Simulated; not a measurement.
# CoScF6, PBE: a self-consistent calculation at fixed positions

Program: an electronic-structure code (development build), plane waves with its own PAW datasets. The cell is a known structure type with other elements put in, then strained and with its atoms displaced. It was generated, and needn't be a real material.

## Input

Lengths are in Å, energies in eV and positions fractional. Keys for the starting density, mixing and convergence are left out.

```yaml
crystal:
  lattice:
    - [5.459392, -0.002225, 0.001636]
    - [-2.731623, 4.728172, -0.009009]
    - [-2.728944, 1.568735, 4.659844]
  atoms:
    - { symbol: Co, position: [0.94959, 8.4e-05, 0.012828] }
    - { symbol: Sc, position: [0.492288, 0.523208, 0.479378] }
    - { symbol: F, position: [0.21394, 0.298685, 0.233948] }
    - { symbol: F, position: [0.735534, 0.665613, 0.223144] }
    - { symbol: F, position: [0.349791, 0.855549, 0.211034] }
    - { symbol: F, position: [0.851584, 0.724252, 0.776641] }
    - { symbol: F, position: [0.252287, 0.311656, 0.785339] }
    - { symbol: F, position: [0.579384, 0.134477, 0.713694] }
kpoints:
  mp_grid: { grid: [4, 4, 4], shift: [0.5, 0.0, 0.0] }
magnetization:
  spin_polarized: false
scf:
  occupations: { method: fermi_dirac }
  lower_state_search: "off"
hamiltonian:
  pseudopotentials: { kind: paw }
  xc: pbe
basis:
  ecutwfc: 420
```

## Result

- Free energy: -12115.4250 eV per cell, -1514.4281 eV per atom (its zero depends on the PAW datasets)
- Energy extrapolated to zero smearing: -12115.3489 eV per cell
- Valence electrons: 70
- k-points at the start of the run: 32
- Spin: not polarised

Electrons near each atom are the smooth valence density's integral over a sphere (radii in Å: Co 1.39, Sc 1.40, F 0.96). The spheres may overlap, only waves up to 11 Å⁻¹ are summed, and the values aren't ionic charges.

| Atom | Electrons |
|---|---|
| Co 1 | 16.42 |
| Sc 2 | 10.22 |
| F 3 | 6.73 |
| F 4 | 6.73 |
| F 5 | 6.67 |
| F 6 | 6.64 |
| F 7 | 6.64 |
| F 8 | 6.65 |

Long-wave Fourier components of the smooth valence density, as its integral over the cell times exp(-iG·r), in electrons:

| h k l | d, Å | Re | Im |
|---|---|---|---|
| 0 0 1 | 4.663 | 10.6 | -2.22 |
| 0 1 0 | 4.483 | 5.94 | 1.20 |
| 1 -1 -1 | 4.477 | 3.85 | 5.59 |
| 1 0 0 | 4.476 | 0.77 | 0.76 |
| 1 -1 0 | 3.922 | 29.1 | 1.75 |
| 1 0 -1 | 3.918 | 27.4 | 1.74 |
| 0 1 1 | 3.910 | 27.7 | 2.99 |
| 0 1 -1 | 2.816 | 9.32 | -0.39 |
| 1 0 1 | 2.810 | 12.6 | 2.99 |
| 1 -1 -2 | 2.809 | 9.36 | 2.73 |
| 1 -2 -1 | 2.730 | 5.17 | 6.29 |
| 2 -1 -1 | 2.730 | 6.05 | 5.37 |
| 1 1 0 | 2.728 | -1.53 | 4.98 |
| 1 -1 1 | 2.410 | 11.8 | 0.49 |

This state isn't known to be the ground state.
